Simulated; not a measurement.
# B12N11, PBE: a self-consistent calculation at fixed positions

Program: an electronic-structure code (development build), plane waves with its own PAW datasets. The cell is a crystal's, with a point defect. It was generated, and needn't be a real material.

## Input

Lengths are in Å, energies in eV and positions fractional. Keys for the starting density, mixing and convergence are left out.

```yaml
crystal:
  lattice:
    - [0.0, 3.60433011, 3.60433011]
    - [3.60433011, 0.0, 3.60433011]
    - [5.40649516, 5.40649516, 0.0]
  atoms:
    - { symbol: B, position: [0.0, 0.0, 0.0] }
    - { symbol: B, position: [0.0, 0.0, 0.333333333] }
    - { symbol: B, position: [0.0, 0.0, 0.666666667] }
    - { symbol: B, position: [0.0, 0.5, 0.0] }
    - { symbol: B, position: [0.0, 0.5, 0.333333333] }
    - { symbol: B, position: [0.0, 0.5, 0.666666667], spin: 0.25 }
    - { symbol: B, position: [0.5, 0.0, 0.0] }
    - { symbol: B, position: [0.5, 0.0, 0.333333333] }
    - { symbol: B, position: [0.5, 0.0, 0.666666667], spin: 0.25 }
    - { symbol: B, position: [0.5, 0.5, 0.0], spin: 0.25 }
    - { symbol: B, position: [0.5, 0.5, 0.333333333] }
    - { symbol: B, position: [0.5, 0.5, 0.666666667], spin: 0.25 }
    - { symbol: "N", position: [0.125, 0.125, 0.083333333] }
    - { symbol: "N", position: [0.125, 0.125, 0.416666667] }
    - { symbol: "N", position: [0.125, 0.125, 0.75] }
    - { symbol: "N", position: [0.125, 0.625, 0.083333333] }
    - { symbol: "N", position: [0.125, 0.625, 0.416666667] }
    - { symbol: "N", position: [0.125, 0.625, 0.75] }
    - { symbol: "N", position: [0.625, 0.125, 0.083333333] }
    - { symbol: "N", position: [0.625, 0.125, 0.416666667] }
    - { symbol: "N", position: [0.625, 0.125, 0.75] }
    - { symbol: "N", position: [0.625, 0.625, 0.083333333] }
    - { symbol: "N", position: [0.625, 0.625, 0.416666667] }
kpoints:
  mp_grid: { grid: [4, 4, 3], shift: [0.0, 0.0, 0.5] }
magnetization:
  spin_polarized: true
scf:
  occupations: { method: gaussian, width: 0.0986 }
hamiltonian:
  pseudopotentials: { kind: paw }
  xc: pbe
basis:
  ecutwfc: 420
total_charge: 2
```

## Result

- Free energy: -6139.9728 eV per cell, -266.9553 eV per atom (its zero depends on the PAW datasets)
- Energy extrapolated to zero smearing: -6139.9572 eV per cell
- Valence electrons: 89
- k-points at the start of the run: 17
- Spin: collinear, with every site's spin moment under 0.01 μB

Electrons near each atom are the smooth valence density's integral over a sphere (radii in Å: B 1.15, N 1.02). The spheres may overlap, only waves up to 11 Å⁻¹ are summed, and the values aren't ionic charges.

| Atom | Electrons |
|---|---|
| B 1 | 4.23 |
| B 2 | 4.23 |
| B 3 | 4.24 |
| B 4 | 4.23 |
| B 5 | 4.23 |
| B 6 | 3.65 |
| B 7 | 4.23 |
| B 8 | 4.23 |
| B 9 | 3.65 |
| B 10 | 3.65 |
| B 11 | 4.21 |
| B 12 | 3.64 |
| N 13 | 5.43 |
| N 14 | 5.43 |
| N 15 | 5.42 |
| N 16 | 5.42 |
| N 17 | 5.42 |
| N 18 | 5.42 |
| N 19 | 5.42 |
| N 20 | 5.42 |
| N 21 | 5.42 |
| N 22 | 5.42 |
| N 23 | 5.42 |

Long-wave Fourier components of the smooth valence density, as its integral over the cell times exp(-iG·r), in electrons:

| h k l | d, Å | Re | Im |
|---|---|---|---|
| 0 0 1 | 6.243 | 0.01 | -4.66 |
| 1 1 1 | 4.414 | -4.27 | 0.03 |
| 0 1 0 | 4.162 | 3.02 | -2.96 |
| 1 0 0 | 4.162 | 3.02 | -2.96 |
| 0 1 1 | 4.162 | 2.92 | 2.93 |
| 1 0 1 | 4.162 | 2.92 | 2.93 |
| 1 1 0 | 3.604 | 0.00 | 3.87 |
| 1 1 2 | 3.604 | -0.05 | -3.93 |
| 0 0 2 | 3.121 | 3.66 | 0.09 |
| 0 1 -1 | 3.028 | -2.43 | -2.48 |
| 1 0 -1 | 3.028 | -2.43 | -2.48 |
| 0 1 2 | 3.028 | -2.46 | 2.45 |
| 1 0 2 | 3.028 | -2.46 | 2.45 |
| 1 -1 0 | 2.549 | -2.95 | 0.00 |

This state isn't known to be the ground state.
